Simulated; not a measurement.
# Er4Sb4, PBE: a self-consistent calculation at fixed positions

Program: an electronic-structure code (development build), plane waves with its own PAW datasets. The cell is strained, with displaced atoms. It was generated, and needn't be a real material.

## Input

Lengths are in Å, energies in eV and positions fractional. Keys for the starting density, mixing and convergence are left out.

```yaml
crystal:
  lattice:
    - [-3.137678, 0.011897, 3.124808]
    - [3.135977, -6.266511, 3.099313]
    - [3.131242, 6.28557, 3.142166]
  atoms:
    - { symbol: Er, position: [0.988493, 0.001697, 0.007494] }
    - { symbol: Er, position: [0.98566, 0.521406, 0.495155] }
    - { symbol: Er, position: [0.477539, 0.010679, 0.531917] }
    - { symbol: Er, position: [0.476694, 0.512081, 0.998309] }
    - { symbol: Sb, position: [0.982656, 0.283532, 0.734322] }
    - { symbol: Sb, position: [0.013656, 0.719974, 0.225805] }
    - { symbol: Sb, position: [0.494889, 0.26464, 0.231523] }
    - { symbol: Sb, position: [0.501341, 0.771523, 0.749966] }
kpoints:
  mp_grid: { grid: [4, 3, 3], shift: [0.0, 0.5, 0.5] }
magnetization:
  spin_polarized: false
scf:
  occupations: { method: fermi_dirac }
hamiltonian:
  pseudopotentials: { kind: paw }
  xc: pbe
basis:
  ecutwfc: 420
```

## Result

- Free energy: -74289.2776 eV per cell, -9286.1597 eV per atom (its zero depends on the PAW datasets)
- Energy extrapolated to zero smearing: -74288.1616 eV per cell
- Valence electrons: 148
- k-points at the start of the run: 19
- Spin: not polarised

Electrons near each atom are the smooth valence density's integral over a sphere (radii in Å: Er 1.40, Sb 1.40). The spheres may overlap, only waves up to 11 Å⁻¹ are summed, and the values aren't ionic charges.

| Atom | Electrons |
|---|---|
| Er 1 | 19.93 |
| Er 2 | 19.97 |
| Er 3 | 19.92 |
| Er 4 | 20.02 |
| Sb 5 | 13.24 |
| Sb 6 | 13.27 |
| Sb 7 | 13.21 |
| Sb 8 | 13.29 |

Long-wave Fourier components of the smooth valence density, as its integral over the cell times exp(-iG·r), in electrons:

| h k l | d, Å | Re | Im |
|---|---|---|---|
| 0 0 1 | 7.245 | 2.69 | 2.85 |
| 0 1 0 | 7.215 | -4.64 | 2.65 |
| 0 1 -1 | 6.276 | 0.20 | -4.39 |
| 1 0 0 | 4.428 | 0.13 | -2.21 |
| 0 1 1 | 4.422 | -0.09 | 6.85 |
| 0 1 -2 | 3.788 | 4.33 | 10.4 |
| 1 -1 0 | 3.785 | -5.94 | -2.20 |
| 1 0 -1 | 3.779 | 0.90 | 4.04 |
| 1 0 1 | 3.778 | -2.89 | -5.50 |
| 0 2 -1 | 3.776 | 7.94 | 0.49 |
| 1 1 0 | 3.763 | -3.05 | 1.76 |
| 1 -1 1 | 3.627 | 23.9 | 1.83 |
| 0 0 2 | 3.622 | 23.0 | -14.0 |
| 1 1 -1 | 3.609 | 23.2 | 11.7 |

This state isn't known to be the ground state.
